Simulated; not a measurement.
# S6Tl4Sn2, revPBE: a self-consistent calculation at fixed positions

Program: an electronic-structure code (development build), plane waves with its own PAW datasets. The cell is strained, with displaced atoms. It was generated, and needn't be a real material.

## Input

Lengths are in Å, energies in eV and positions fractional. Keys for the starting density, mixing and convergence are left out.

```yaml
crystal:
  lattice:
    - [0.007671, 3.854194, 0.011359]
    - [11.54443, -1.904051, -0.153261]
    - [0.615712, -0.020773, -7.397007]
  atoms:
    - { symbol: S, position: [0.12698, 0.18401, 0.997102] }
    - { symbol: S, position: [0.801338, 0.835374, 0.987169] }
    - { symbol: Tl, position: [0.557292, 0.983077, 0.772022] }
    - { symbol: Tl, position: [0.403166, 0.985392, 0.261349] }
    - { symbol: Tl, position: [0.265911, 0.665497, 0.778195] }
    - { symbol: Tl, position: [0.726269, 0.326419, 0.185652] }
    - { symbol: Sn, position: [0.175615, 0.301586, 0.686238] }
    - { symbol: Sn, position: [0.887553, 0.696505, 0.27427] }
    - { symbol: S, position: [0.086953, 0.165726, 0.474294] }
    - { symbol: S, position: [0.892889, 0.848043, 0.513294] }
    - { symbol: S, position: [0.776697, 0.43015, 0.734965] }
    - { symbol: S, position: [0.286606, 0.56751, 0.304815] }
kpoints:
  mp_grid: { grid: [5, 2, 3], shift: [0.0, 0.0, 0.5] }
magnetization:
  spin_polarized: false
scf:
  occupations: { method: fermi_dirac, width: 0.0281 }
  lower_state_search: "off"
hamiltonian:
  pseudopotentials: { kind: paw }
  xc: revpbe
basis:
  ecutwfc: 420
```

## Result

- Free energy: -63310.3530 eV per cell, -5275.8627 eV per atom (its zero depends on the PAW datasets)
- Energy extrapolated to zero smearing: -63310.3530 eV per cell
- Valence electrons: 116
- k-points at the start of the run: 16
- Spin: not polarised

Electrons near each atom are the smooth valence density's integral over a sphere (radii in Å: S 1.32, Tl 1.40, Sn 1.40). The spheres may overlap, only waves up to 11 Å⁻¹ are summed, and the values aren't ionic charges.

| Atom | Electrons |
|---|---|
| S 1 | 5.22 |
| S 2 | 5.27 |
| Tl 3 | 11.21 |
| Tl 4 | 11.18 |
| Tl 5 | 11.14 |
| Tl 6 | 11.17 |
| Sn 7 | 12.31 |
| Sn 8 | 12.23 |
| S 9 | 5.28 |
| S 10 | 5.20 |
| S 11 | 5.33 |
| S 12 | 5.34 |

Long-wave Fourier components of the smooth valence density, as its integral over the cell times exp(-iG·r), in electrons:

| h k l | d, Å | Re | Im |
|---|---|---|---|
| 0 1 0 | 11.496 | 5.09 | 1.35 |
| 0 0 1 | 7.388 | -1.61 | 0.20 |
| 0 1 1 | 6.505 | 6.96 | -0.68 |
| 0 1 -1 | 5.961 | -4.82 | 0.61 |
| 0 2 0 | 5.748 | -12.2 | 4.56 |
| 0 2 1 | 4.763 | -5.16 | 2.16 |
| 0 2 -1 | 4.340 | 3.90 | 0.50 |
| 0 3 0 | 3.832 | 33.0 | 8.76 |
| 1 0 0 | 3.804 | 3.91 | -2.97 |
| 1 -1 0 | 3.798 | -7.79 | 0.82 |
| 0 0 2 | 3.694 | -37.4 | -0.87 |
| 0 1 2 | 3.619 | -9.22 | -0.32 |
| 0 3 1 | 3.543 | -1.39 | -1.44 |
| 1 1 0 | 3.450 | -16.5 | -0.32 |

This state isn't known to be the ground state.
